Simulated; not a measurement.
# In2Br2, a composed functional: a self-consistent calculation at fixed positions

Program: an electronic-structure code (development build), plane waves with its own PAW datasets. The cell matches entry 9008982 of the Crystallography Open Database, at 1.035 times its volume per atom.

## Input

Lengths are in Å, energies in eV and positions fractional. Keys for the starting density, mixing and convergence are left out.

```yaml
crystal:
  lattice:
    - [4.510831, 0.0, 0.0]
    - [2.255416, -6.265605, 0.0]
    - [0.0, 0.0, -4.783908]
  atoms:
    - { symbol: In, position: [0.386, 0.228, 0.75] }
    - { symbol: In, position: [0.614, 0.772, 0.25] }
    - { symbol: Br, position: [0.16, 0.68, 0.75] }
    - { symbol: Br, position: [0.84, 0.32, 0.25] }
kpoints:
  mp_grid: { grid: [3, 2, 2], shift: [0, 0, 0] }
magnetization:
  spin_polarized: false
scf:
  occupations: { method: fermi_dirac }
hamiltonian:
  pseudopotentials: { kind: paw }
  xc: { exchange: pbe, correlation: pbe, exx: { coeff: 0.132 } }
basis:
  ecutwfc: 420
```

## Result

The hybrid ran on the mesh above. Its free energy and density were then corrected to a 4×3×4 mesh, by adding the change that a PBE run showed between the two meshes.

- Free energy: -16769.9140 eV per cell, -4192.4785 eV per atom (its zero depends on the PAW datasets)
- Valence electrons: 40
- k-points at the start of the run: 8
- Spin: not polarised

Electrons near each atom are the smooth valence density's integral over a sphere (radii in Å: In 1.40, Br 1.40). The spheres may overlap, only waves up to 11 Å⁻¹ are summed, and the values aren't ionic charges.

| Atom | Electrons |
|---|---|
| In 1 | 11.24 |
| In 2 | 11.24 |
| Br 3 | 6.06 |
| Br 4 | 6.06 |

Long-wave Fourier components of the smooth valence density, as its integral over the cell times exp(-iG·r), in electrons:

| h k l | d, Å | Re | Im |
|---|---|---|---|
| 0 1 0 | 6.266 | -1.78 | 0.00 |
| 1 0 0 | 4.244 | -9.55 | 0.00 |
| 1 1 0 | 4.244 | -9.55 | 0.00 |
| 0 1 1 | 3.802 | 10.3 | 0.00 |
| 0 1 -1 | 3.802 | -10.3 | 0.00 |
| 1 0 1 | 3.175 | 15.7 | 0.00 |
| 1 0 -1 | 3.175 | -15.7 | 0.00 |
| 1 1 1 | 3.175 | -15.7 | 0.00 |
| 1 1 -1 | 3.175 | 15.7 | 0.00 |
| 0 2 0 | 3.133 | -18.8 | 0.00 |
| 1 2 0 | 3.065 | 2.35 | 0.00 |
| 1 -1 0 | 3.065 | 2.35 | 0.00 |
| 0 2 1 | 2.621 | 7.02 | 0.00 |
| 0 2 -1 | 2.621 | -7.02 | 0.00 |

This state isn't known to be the ground state.
